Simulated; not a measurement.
# Ru2TlDy, PBE: a self-consistent calculation at fixed positions

Program: an electronic-structure code (development build), plane waves with its own PAW datasets. The cell is a known structure type with other elements put in, then strained and with its atoms displaced. It was generated, and needn't be a real material.

## Input

Lengths are in Å, energies in eV and positions fractional. Keys for the starting density, mixing and convergence are left out.

```yaml
crystal:
  lattice:
    - [-0.030336, 3.3603, 3.427354]
    - [3.324614, 0.020955, 3.376063]
    - [3.394288, 3.378683, -0.048719]
  atoms:
    - { symbol: Ru, position: [0.190095, 0.23752, 0.311757] }
    - { symbol: Ru, position: [0.802116, 0.782223, 0.652447] }
    - { symbol: Tl, position: [0.985659, 0.982123, 0.961155] }
    - { symbol: Dy, position: [0.499693, 0.544218, 0.495049] }
kpoints:
  mp_grid: { grid: [5, 5, 5], shift: [0.0, 0.5, 0.5] }
magnetization:
  spin_polarized: false
scf:
  occupations: { method: fermi_dirac }
  lower_state_search: "off"
hamiltonian:
  pseudopotentials: { kind: paw }
  xc: pbe
basis:
  ecutwfc: 420
```

## Result

- Free energy: -33801.9444 eV per cell, -8450.4861 eV per atom (its zero depends on the PAW datasets)
- Energy extrapolated to zero smearing: -33801.5847 eV per cell
- Valence electrons: 65
- k-points at the start of the run: 63
- Spin: not polarised

Electrons near each atom are the smooth valence density's integral over a sphere (radii in Å: Ru 1.40, Tl 1.40, Dy 1.40). The spheres may overlap, only waves up to 11 Å⁻¹ are summed, and the values aren't ionic charges.

| Atom | Electrons |
|---|---|
| Ru 1 | 15.10 |
| Ru 2 | 15.07 |
| Tl 3 | 11.54 |
| Dy 4 | 18.19 |

Long-wave Fourier components of the smooth valence density, as its integral over the cell times exp(-iG·r), in electrons:

| h k l | d, Å | Re | Im |
|---|---|---|---|
| 0 0 1 | 3.962 | -17.8 | 0.39 |
| 1 0 0 | 3.933 | 2.02 | 0.96 |
| 1 1 1 | 3.888 | -6.35 | 7.38 |
| 0 1 0 | 3.855 | -2.31 | 4.83 |
| 1 1 0 | 3.425 | 2.01 | -1.50 |
| 0 1 1 | 3.373 | 0.61 | -1.66 |
| 1 0 1 | 3.359 | 0.12 | 0.12 |
| 1 0 -1 | 2.439 | 26.0 | -2.00 |
| 2 1 1 | 2.399 | 28.7 | 1.53 |
| 0 1 -1 | 2.397 | 27.0 | -5.97 |
| 1 1 2 | 2.394 | 27.2 | 3.46 |
| 1 2 1 | 2.369 | 28.0 | -2.30 |
| 1 -1 0 | 2.366 | 29.4 | 3.98 |
| 1 1 -1 | 2.077 | 5.68 | 1.06 |

This state isn't known to be the ground state.
